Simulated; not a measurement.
# Zn2Au2, r2SCAN: a self-consistent calculation at fixed positions

Program: an electronic-structure code (development build), plane waves with its own PAW datasets. The cell is strained, with displaced atoms. It was generated, and needn't be a real material.

## Input

Lengths are in Å, energies in eV and positions fractional. Keys for the starting density, mixing and convergence are left out.

```yaml
crystal:
  lattice:
    - [2.984385, -0.048117, -3.064605]
    - [-0.059034, 3.14646, -0.010917]
    - [3.09288, -0.06995, 3.1731]
  atoms:
    - { symbol: Zn, position: [0.996185, 0.510631, 0.507353] }
    - { symbol: Zn, position: [0.504622, 0.514883, 0.002809] }
    - { symbol: Au, position: [0.013838, 0.003509, 0.983874] }
    - { symbol: Au, position: [0.496314, 0.99824, 0.482703] }
kpoints:
  mp_grid: { grid: [4, 6, 4], shift: [0.0, 0.5, 0.5] }
magnetization:
  spin_polarized: false
scf:
  occupations: { method: fermi_dirac }
  lower_state_search: "off"
hamiltonian:
  pseudopotentials: { kind: paw }
  xc: r2scan
basis:
  ecutwfc: 500
```

## Result

- Free energy: -32979.1034 eV per cell, -8244.7758 eV per atom (its zero depends on the PAW datasets)
- Energy extrapolated to zero smearing: -32979.0866 eV per cell
- Valence electrons: 62
- k-points at the start of the run: 48
- Spin: not polarised

Electrons near each atom are the smooth valence density's integral over a sphere (radii in Å: Zn 1.40, Au 1.40). The spheres may overlap, only waves up to 11 Å⁻¹ are summed, and the values aren't ionic charges.

| Atom | Electrons |
|---|---|
| Zn 1 | 11.49 |
| Zn 2 | 11.49 |
| Au 3 | 18.04 |
| Au 4 | 18.04 |

Long-wave Fourier components of the smooth valence density, as its integral over the cell times exp(-iG·r), in electrons:

| h k l | d, Å | Re | Im |
|---|---|---|---|
| 0 0 1 | 4.428 | 0.02 | 0.17 |
| 1 0 0 | 4.275 | -0.05 | -1.11 |
| 0 1 0 | 3.145 | 7.18 | 1.27 |
| 1 0 -1 | 3.117 | 6.79 | -3.84 |
| 1 0 1 | 3.036 | 6.65 | 2.33 |
| 0 1 -1 | 2.603 | -0.01 | 0.17 |
| 1 -1 0 | 2.561 | 0.00 | -0.96 |
| 0 1 1 | 2.526 | 0.04 | -0.41 |
| 1 1 0 | 2.506 | -0.10 | -1.99 |
| 1 -1 1 | 2.227 | 30.5 | 1.94 |
| 1 1 -1 | 2.220 | 30.2 | -3.05 |
| 0 0 2 | 2.214 | 29.9 | 2.56 |
| 1 -1 -1 | 2.207 | 30.0 | -0.64 |
| 1 1 1 | 2.144 | 29.0 | -0.48 |

This state isn't known to be the ground state.
